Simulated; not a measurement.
# KCd4P3, a composed functional: a self-consistent calculation at fixed positions

Program: an electronic-structure code (development build), plane waves with its own PAW datasets. The cell matches entry 4326069 of the Crystallography Open Database, at 1.014 times its volume per atom.

## Input

Lengths are in Å, energies in eV and positions fractional. Keys for the starting density, mixing and convergence are left out.

```yaml
crystal:
  lattice:
    - [4.373094, 0.0, 0.0]
    - [-2.186547, 3.787216, 0.0]
    - [-2.186547, 1.262405, 11.847024]
  atoms:
    - { symbol: K, position: [0.5, 0.5, 0.5] }
    - { symbol: Cd, position: [0.09027, 0.90973, 0.27081] }
    - { symbol: Cd, position: [0.90973, 0.09027, 0.72919] }
    - { symbol: Cd, position: [0.30177, 0.69823, 0.90531] }
    - { symbol: Cd, position: [0.69823, 0.30177, 0.09469] }
    - { symbol: P, position: [0.22904, 0.77096, 0.68712] }
    - { symbol: P, position: [0.77096, 0.22904, 0.31288] }
    - { symbol: P, position: [0.0, 0.0, 0.0] }
kpoints:
  mp_grid: { grid: [5, 5, 2], shift: [0.5, 0.5, 0.5] }
magnetization:
  spin_polarized: false
scf:
  occupations: { method: fermi_dirac }
  lower_state_search: "off"
hamiltonian:
  pseudopotentials: { kind: paw }
  xc: { exchange: { pbe: 0.12, rpw86: 0.88 }, correlation: lyp }
basis:
  ecutwfc: 420
```

## Result

- Free energy: -37031.7838 eV per cell, -4628.9730 eV per atom (its zero depends on the PAW datasets)
- Energy extrapolated to zero smearing: -37031.7820 eV per cell
- Valence electrons: 104
- k-points at the start of the run: 15
- Spin: not polarised

Electrons near each atom are the smooth valence density's integral over a sphere (radii in Å: K 1.40, Cd 1.40, P 1.39). The spheres may overlap, only waves up to 11 Å⁻¹ are summed, and the values aren't ionic charges.

| Atom | Electrons |
|---|---|
| K 1 | 7.85 |
| Cd 2 | 18.81 |
| Cd 3 | 18.81 |
| Cd 4 | 18.74 |
| Cd 5 | 18.74 |
| P 6 | 4.54 |
| P 7 | 4.54 |
| P 8 | 4.45 |

Long-wave Fourier components of the smooth valence density, as its integral over the cell times exp(-iG·r), in electrons:

| h k l | d, Å | Re | Im |
|---|---|---|---|
| 0 0 1 | 11.847 | 19.6 | 0.00 |
| 0 0 2 | 5.923 | -15.4 | 0.00 |
| 0 0 3 | 3.949 | 7.47 | 0.00 |
| 1 0 0 | 3.766 | 13.5 | 0.00 |
| 1 -1 -1 | 3.766 | 13.5 | 0.00 |
| 0 1 0 | 3.766 | 13.5 | 0.00 |
| 1 0 -1 | 3.704 | -7.88 | 0.00 |
| 1 -1 0 | 3.704 | -7.88 | 0.00 |
| 0 1 1 | 3.704 | -7.88 | 0.00 |
| 1 0 1 | 3.484 | 1.31 | 0.00 |
| 1 -1 -2 | 3.484 | 1.31 | 0.00 |
| 0 1 -1 | 3.484 | 1.31 | 0.00 |
| 0 1 2 | 3.342 | -56.6 | 0.00 |
| 1 0 -2 | 3.342 | -56.6 | 0.00 |

This state isn't known to be the ground state.
